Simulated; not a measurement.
# VO4Eu2, PBE: a self-consistent calculation at fixed positions

Program: an electronic-structure code (development build), plane waves with its own PAW datasets. The cell is strained, with displaced atoms. It was generated, and needn't be a real material.

## Input

Lengths are in Å, energies in eV and positions fractional. Keys for the starting density, mixing and convergence are left out.

```yaml
crystal:
  lattice:
    - [-0.062384, 3.817919, 0.009115]
    - [3.946528, -0.062384, 0.061523]
    - [1.842686, 1.863044, -6.232908]
  atoms:
    - { symbol: V, position: [0.006586, 0.004466, 0.001011] }
    - { symbol: O, position: [0.498914, 0.994237, 0.000327] }
    - { symbol: O, position: [0.00125, 0.496405, 0.99903] }
    - { symbol: O, position: [0.154704, 0.15789, 0.707323] }
    - { symbol: O, position: [0.85433, 0.852192, 0.296466] }
    - { symbol: Eu, position: [0.350303, 0.34633, 0.29288] }
    - { symbol: Eu, position: [0.648013, 0.645078, 0.701404] }
kpoints:
  mp_grid: { grid: [5, 5, 3], shift: [0.5, 0.0, 0.5] }
magnetization:
  spin_polarized: false
scf:
  occupations: { method: fermi_dirac }
  lower_state_search: "off"
hamiltonian:
  pseudopotentials: { kind: paw }
  xc: pbe
basis:
  ecutwfc: 420
```

## Result

- Free energy: -22710.9077 eV per cell, -3244.4154 eV per atom (its zero depends on the PAW datasets)
- Energy extrapolated to zero smearing: -22710.1143 eV per cell
- Valence electrons: 71
- k-points at the start of the run: 38
- Spin: not polarised

Electrons near each atom are the smooth valence density's integral over a sphere (radii in Å: V 1.40, O 0.95, Eu 1.40). The spheres may overlap, only waves up to 11 Å⁻¹ are summed, and the values aren't ionic charges.

| Atom | Electrons |
|---|---|
| V 1 | 13.78 |
| O 2 | 5.75 |
| O 3 | 5.72 |
| O 4 | 5.67 |
| O 5 | 5.66 |
| Eu 6 | 14.72 |
| Eu 7 | 14.72 |

Long-wave Fourier components of the smooth valence density, as its integral over the cell times exp(-iG·r), in electrons:

| h k l | d, Å | Re | Im |
|---|---|---|---|
| 0 0 1 | 6.266 | 11.4 | -0.16 |
| 0 1 0 | 3.796 | 1.68 | -0.76 |
| 0 1 1 | 3.728 | 1.92 | -1.20 |
| 1 0 0 | 3.656 | 1.82 | -0.70 |
| 1 0 1 | 3.645 | 1.88 | -1.05 |
| 0 0 2 | 3.133 | -6.95 | -0.49 |
| 0 1 -1 | 2.914 | 17.4 | 0.24 |
| 1 0 -1 | 2.825 | 16.9 | -0.46 |
| 0 1 2 | 2.823 | 17.0 | 1.19 |
| 1 0 2 | 2.810 | 16.9 | 0.70 |
| 1 -1 0 | 2.788 | 25.9 | -0.21 |
| 1 1 1 | 2.699 | 25.1 | -0.57 |
| 1 -1 1 | 2.564 | -7.87 | 0.12 |
| 1 -1 -1 | 2.530 | -7.40 | 0.35 |

This state isn't known to be the ground state.
